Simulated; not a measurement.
# Hg4Br4Ag4S3Se, PBEsol: a self-consistent calculation at fixed positions

Program: an electronic-structure code (development build), plane waves with its own PAW datasets. The cell is a crystal's, with a point defect. It was generated, and needn't be a real material.

## Input

Lengths are in Å, energies in eV and positions fractional. Keys for the starting density, mixing and convergence are left out.

```yaml
crystal:
  lattice:
    - [9.431451, -0.084108, -0.116101]
    - [-0.040633, 4.705072, 0.030857]
    - [-0.113429, 0.062403, 9.360473]
  atoms:
    - { symbol: Hg, position: [0.254425, 0.503288, 0.77564] }
    - { symbol: Hg, position: [0.757346, 0.466651, 0.249213] }
    - { symbol: Br, position: [0.255862, 0.961181, 0.96] }
    - { symbol: Br, position: [0.735626, 0.022424, 0.020298] }
    - { symbol: Br, position: [0.259683, 0.981106, 0.478862] }
    - { symbol: Br, position: [0.747383, 0.036638, 0.53489] }
    - { symbol: Ag, position: [0.095002, 0.038402, 0.233337] }
    - { symbol: Ag, position: [0.404673, 0.994709, 0.183391] }
    - { symbol: Ag, position: [0.553575, 0.058675, 0.786489] }
    - { symbol: Ag, position: [0.92184, 0.069543, 0.789907] }
    - { symbol: S, position: [0.035613, 0.434513, 0.763866] }
    - { symbol: Se, position: [0.498796, 0.545106, 0.77359] }
    - { symbol: S, position: [0.514954, 0.419233, 0.236013] }
    - { symbol: S, position: [0.03329, 0.49583, 0.27374] }
    - { symbol: Hg, position: [0.01736, 0.506145, 0.510296] }
    - { symbol: Hg, position: [0.51446, 0.470536, 0.493175] }
kpoints:
  mp_grid: { grid: [2, 4, 2], shift: [0.5, 0.5, 0.0] }
magnetization:
  spin_polarized: false
scf:
  occupations: { method: fermi_dirac }
  lower_state_search: "off"
hamiltonian:
  pseudopotentials: { kind: paw }
  xc: pbesol
basis:
  ecutwfc: 420
```

## Result

- Free energy: -103786.4911 eV per cell, -6486.6557 eV per atom (its zero depends on the PAW datasets)
- Energy extrapolated to zero smearing: -103786.4909 eV per cell
- Valence electrons: 218
- k-points at the start of the run: 8
- Spin: not polarised

Electrons near each atom are the smooth valence density's integral over a sphere (radii in Å: Hg 1.40, Br 1.40, Ag 1.40, S 1.32, Se 1.40). The spheres may overlap, only waves up to 11 Å⁻¹ are summed, and the values aren't ionic charges.

| Atom | Electrons |
|---|---|
| Hg 1 | 19.03 |
| Hg 2 | 18.58 |
| Br 3 | 6.12 |
| Br 4 | 6.04 |
| Br 5 | 6.03 |
| Br 6 | 6.02 |
| Ag 7 | 18.08 |
| Ag 8 | 18.09 |
| Ag 9 | 18.16 |
| Ag 10 | 18.27 |
| S 11 | 6.11 |
| Se 12 | 15.36 |
| S 13 | 5.47 |
| S 14 | 5.51 |
| Hg 15 | 18.73 |
| Hg 16 | 18.53 |

Long-wave Fourier components of the smooth valence density, as its integral over the cell times exp(-iG·r), in electrons:

| h k l | d, Å | Re | Im |
|---|---|---|---|
| 1 0 0 | 9.428 | -12.1 | -8.19 |
| 0 0 1 | 9.358 | -14.4 | 11.8 |
| 1 0 -1 | 6.724 | -12.0 | 7.30 |
| 1 0 1 | 6.563 | -2.88 | -14.8 |
| 2 0 0 | 4.714 | 38.1 | -5.01 |
| 0 1 0 | 4.704 | -9.16 | -21.3 |
| 0 0 2 | 4.679 | -60.4 | 9.27 |
| 2 0 -1 | 4.252 | -18.8 | -6.95 |
| 1 -1 0 | 4.239 | -4.61 | 0.33 |
| 1 0 -2 | 4.232 | 6.93 | 1.76 |
| 0 1 1 | 4.225 | 41.2 | -9.22 |
| 0 1 -1 | 4.181 | 39.5 | 10.0 |
| 1 1 0 | 4.181 | 15.4 | -7.72 |
| 2 0 1 | 4.170 | -27.2 | 28.2 |

This state isn't known to be the ground state.
